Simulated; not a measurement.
# Ag2Sb2Li4CaB6, PBE: a self-consistent calculation at fixed positions

Program: an electronic-structure code (development build), plane waves with its own PAW datasets. The cell is a stack of two films. It was generated, and needn't be a real material.

## Input

Lengths are in Å, energies in eV and positions fractional. Keys for the starting density, mixing and convergence are left out.

```yaml
crystal:
  lattice:
    - [4.307896, 0.006642, 0.009418]
    - [0.006642, 4.303063, -0.019077]
    - [0.024165, -0.048947, 10.996832]
  atoms:
    - { symbol: Ag, position: [0.883712, 0.836438, 0.085672] }
    - { symbol: Ag, position: [0.390416, 0.348383, 0.405361] }
    - { symbol: Sb, position: [0.8882, 0.353904, 0.243477] }
    - { symbol: Sb, position: [0.38953, 0.841628, 0.571979] }
    - { symbol: Li, position: [0.388169, 0.352098, 0.084369] }
    - { symbol: Li, position: [0.895747, 0.847049, 0.407653] }
    - { symbol: Li, position: [0.402449, 0.831294, 0.23546] }
    - { symbol: Li, position: [0.899325, 0.333411, 0.575017] }
    - { symbol: Ca, position: [0.485853, 0.224599, 0.769482] }
    - { symbol: B, position: [0.702942, 0.721593, 0.925989] }
    - { symbol: B, position: [0.298621, 0.701176, 0.930122] }
    - { symbol: B, position: [0.993435, 0.430377, 0.927126] }
    - { symbol: B, position: [0.002999, 0.016515, 0.932004] }
    - { symbol: B, position: [0.992905, 0.734524, 0.831078] }
    - { symbol: B, position: [0.986619, 0.708966, 0.698103] }
kpoints:
  mp_grid: { grid: [4, 4, 2], shift: [0.5, 0.5, 0.0] }
magnetization:
  spin_polarized: false
scf:
  occupations: { method: fermi_dirac }
  lower_state_search: "off"
hamiltonian:
  pseudopotentials: { kind: paw }
  xc: pbe
basis:
  ecutwfc: 420
```

## Result

- Free energy: -31720.5838 eV per cell, -2114.7056 eV per atom (its zero depends on the PAW datasets)
- Energy extrapolated to zero smearing: -31720.5419 eV per cell
- Valence electrons: 108
- k-points at the start of the run: 16
- Spin: not polarised

Electrons near each atom are the smooth valence density's integral over a sphere (radii in Å: Ag 1.40, Sb 1.40, Li 1.40, Ca 1.40, B 1.15). The spheres may overlap, only waves up to 11 Å⁻¹ are summed, and the values aren't ionic charges.

| Atom | Electrons |
|---|---|
| Ag 1 | 18.65 |
| Ag 2 | 18.16 |
| Sb 3 | 13.29 |
| Sb 4 | 13.31 |
| Li 5 | 2.82 |
| Li 6 | 2.78 |
| Li 7 | 2.77 |
| Li 8 | 2.91 |
| Ca 9 | 8.53 |
| B 10 | 3.61 |
| B 11 | 3.26 |
| B 12 | 3.29 |
| B 13 | 3.54 |
| B 14 | 4.11 |
| B 15 | 3.01 |

Long-wave Fourier components of the smooth valence density, as its integral over the cell times exp(-iG·r), in electrons:

| h k l | d, Å | Re | Im |
|---|---|---|---|
| 0 0 1 | 10.996 | -2.03 | -12.8 |
| 0 0 2 | 5.498 | 5.54 | -2.28 |
| 1 0 0 | 4.308 | -0.45 | 0.21 |
| 0 1 0 | 4.303 | -2.29 | 1.11 |
| 0 1 -1 | 4.019 | 14.8 | 4.78 |
| 1 0 1 | 4.017 | 32.7 | 8.63 |
| 1 0 -1 | 4.005 | 16.0 | 30.1 |
| 0 1 1 | 3.995 | -1.51 | 21.9 |
| 0 0 3 | 3.666 | -2.63 | -7.99 |
| 0 1 -2 | 3.403 | -14.6 | 31.4 |
| 1 0 2 | 3.398 | 6.65 | -18.1 |
| 1 0 -2 | 3.384 | -13.9 | 3.83 |
| 0 1 2 | 3.374 | 28.6 | 1.77 |
| 1 1 0 | 3.049 | -3.43 | 14.0 |

This state isn't known to be the ground state.
